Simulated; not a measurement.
# SbBr6LiRb2, r2SCAN: a self-consistent calculation at fixed positions

Program: an electronic-structure code (development build), plane waves with its own PAW datasets. The cell is a known structure type with other elements put in, at an estimated volume. It was generated, and needn't be a real material.

## Input

Lengths are in Å, energies in eV and positions fractional. Keys for the starting density, mixing and convergence are left out.

```yaml
crystal:
  lattice:
    - [0.0, 7.759373, 0.0]
    - [7.759373, 0.0, 0.0]
    - [3.879687, 3.879687, -5.559255]
  atoms:
    - { symbol: Sb, position: [0.0, 0.0, 0.0] }
    - { symbol: Br, position: [0.2501, 0.2501, 0.4998] }
    - { symbol: Br, position: [0.7499, 0.7499, 0.5002] }
    - { symbol: Li, position: [0.5, 0.5, 0.0] }
    - { symbol: Br, position: [0.2507, 0.2507, 0.0] }
    - { symbol: Br, position: [0.2507, 0.7493, 0.0] }
    - { symbol: Br, position: [0.7493, 0.7493, 0.0] }
    - { symbol: Br, position: [0.7493, 0.2507, 0.0] }
    - { symbol: Rb, position: [0.75, 0.25, 0.5] }
    - { symbol: Rb, position: [0.25, 0.75, 0.5] }
kpoints:
  mp_grid: { grid: [3, 3, 3], shift: [0.0, 0.0, 0.0] }
magnetization:
  spin_polarized: false
scf:
  occupations: { method: cold, width: 0.1853 }
  lower_state_search: "off"
hamiltonian:
  pseudopotentials: { kind: paw }
  xc: r2scan
basis:
  ecutwfc: 500
```

## Result

- Free energy: -30031.6706 eV per cell, -3003.1671 eV per atom (its zero depends on the PAW datasets)
- Energy extrapolated to zero smearing: -30031.6706 eV per cell
- Valence electrons: 78
- k-points at the start of the run: 6
- Spin: not polarised

Electrons near each atom are the smooth valence density's integral over a sphere (radii in Å: Sb 1.40, Br 1.40, Li 1.40, Rb 1.40). The spheres may overlap, only waves up to 11 Å⁻¹ are summed, and the values aren't ionic charges.

| Atom | Electrons |
|---|---|
| Sb 1 | 12.81 |
| Br 2 | 6.10 |
| Br 3 | 6.10 |
| Li 4 | 2.48 |
| Br 5 | 6.11 |
| Br 6 | 6.11 |
| Br 7 | 6.11 |
| Br 8 | 6.11 |
| Rb 9 | 7.42 |
| Rb 10 | 7.42 |

Long-wave Fourier components of the smooth valence density, as its integral over the cell times exp(-iG·r), in electrons:

| h k l | d, Å | Re | Im |
|---|---|---|---|
| 0 1 0 | 6.363 | 10.2 | 0.00 |
| 0 1 1 | 6.363 | 10.2 | 0.00 |
| 1 0 0 | 6.363 | 10.2 | 0.00 |
| 1 0 1 | 6.363 | 10.2 | 0.00 |
| 0 0 1 | 5.559 | 12.0 | 0.00 |
| 1 1 1 | 5.487 | 11.9 | 0.00 |
| 1 -1 0 | 5.487 | 11.9 | 0.00 |
| 1 1 2 | 3.905 | 14.8 | 0.00 |
| 1 1 0 | 3.905 | 14.8 | 0.00 |
| 1 -1 1 | 3.905 | 14.8 | 0.00 |
| 1 -1 -1 | 3.905 | 14.8 | 0.00 |
| 0 2 1 | 3.880 | 14.8 | 0.00 |
| 2 0 1 | 3.880 | 14.8 | 0.00 |
| 0 1 2 | 3.344 | 7.56 | 0.00 |

This state isn't known to be the ground state.
